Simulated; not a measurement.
# Sr2Cu3Se2O2, a composed functional: a self-consistent calculation at fixed positions

Program: an electronic-structure code (development build), plane waves with its own PAW datasets. The cell is a known structure type with other elements put in, at an estimated volume. It was generated, and needn't be a real material.

## Input

Lengths are in Å, energies in eV and positions fractional. Keys for the starting density, mixing and convergence are left out.

```yaml
crystal:
  lattice:
    - [0.0, 3.97825, 0.0]
    - [3.97825, 0.0, 0.0]
    - [1.989125, 1.989125, -9.244103]
  atoms:
    - { symbol: Sr, position: [0.5921, 0.5921, 0.8158] }
    - { symbol: Sr, position: [0.4079, 0.4079, 0.1842] }
    - { symbol: Cu, position: [0.0, 0.0, 0.0] }
    - { symbol: Se, position: [0.171, 0.171, 0.658] }
    - { symbol: Se, position: [0.829, 0.829, 0.342] }
    - { symbol: Cu, position: [0.25, 0.75, 0.5] }
    - { symbol: Cu, position: [0.75, 0.25, 0.5] }
    - { symbol: O, position: [0.0, 0.5, 0.0] }
    - { symbol: O, position: [0.5, 0.0, 0.0] }
kpoints:
  mp_grid: { grid: [5, 5, 2], shift: [0.5, 0.5, 0.5] }
magnetization:
  spin_polarized: false
scf:
  occupations: { method: fermi_dirac }
  lower_state_search: "off"
hamiltonian:
  pseudopotentials: { kind: paw }
  xc: { exchange: r2scan, correlation: pbesol }
basis:
  ecutwfc: 500
```

## Result

- Free energy: -39147.9490 eV per cell, -4349.7721 eV per atom (its zero depends on the PAW datasets)
- Energy extrapolated to zero smearing: -39147.9148 eV per cell
- Valence electrons: 121
- k-points at the start of the run: 15
- Spin: not polarised

Electrons near each atom are the smooth valence density's integral over a sphere (radii in Å: Sr 1.40, Cu 1.40, Se 1.40, O 0.95). The spheres may overlap, only waves up to 11 Å⁻¹ are summed, and the values aren't ionic charges.

| Atom | Electrons |
|---|---|
| Sr 1 | 8.12 |
| Sr 2 | 8.12 |
| Cu 3 | 18.90 |
| Se 4 | 15.30 |
| Se 5 | 15.30 |
| Cu 6 | 18.61 |
| Cu 7 | 18.61 |
| O 8 | 5.72 |
| O 9 | 5.72 |

Long-wave Fourier components of the smooth valence density, as its integral over the cell times exp(-iG·r), in electrons:

| h k l | d, Å | Re | Im |
|---|---|---|---|
| 0 0 1 | 9.244 | -16.1 | 0.00 |
| 0 0 2 | 4.622 | 41.2 | 0.00 |
| 0 1 0 | 3.889 | 17.9 | 0.00 |
| 0 1 1 | 3.889 | 17.9 | 0.00 |
| 1 0 0 | 3.889 | 17.9 | 0.00 |
| 1 0 1 | 3.889 | 17.9 | 0.00 |
| 0 1 2 | 3.342 | -6.46 | 0.00 |
| 0 1 -1 | 3.342 | -6.46 | 0.00 |
| 1 0 2 | 3.342 | -6.46 | 0.00 |
| 1 0 -1 | 3.342 | -6.46 | 0.00 |
| 0 0 3 | 3.081 | 7.29 | 0.00 |
| 1 1 1 | 2.813 | 6.47 | 0.00 |
| 1 -1 0 | 2.813 | 6.47 | 0.00 |
| 0 1 3 | 2.708 | 34.1 | 0.00 |

This state isn't known to be the ground state.
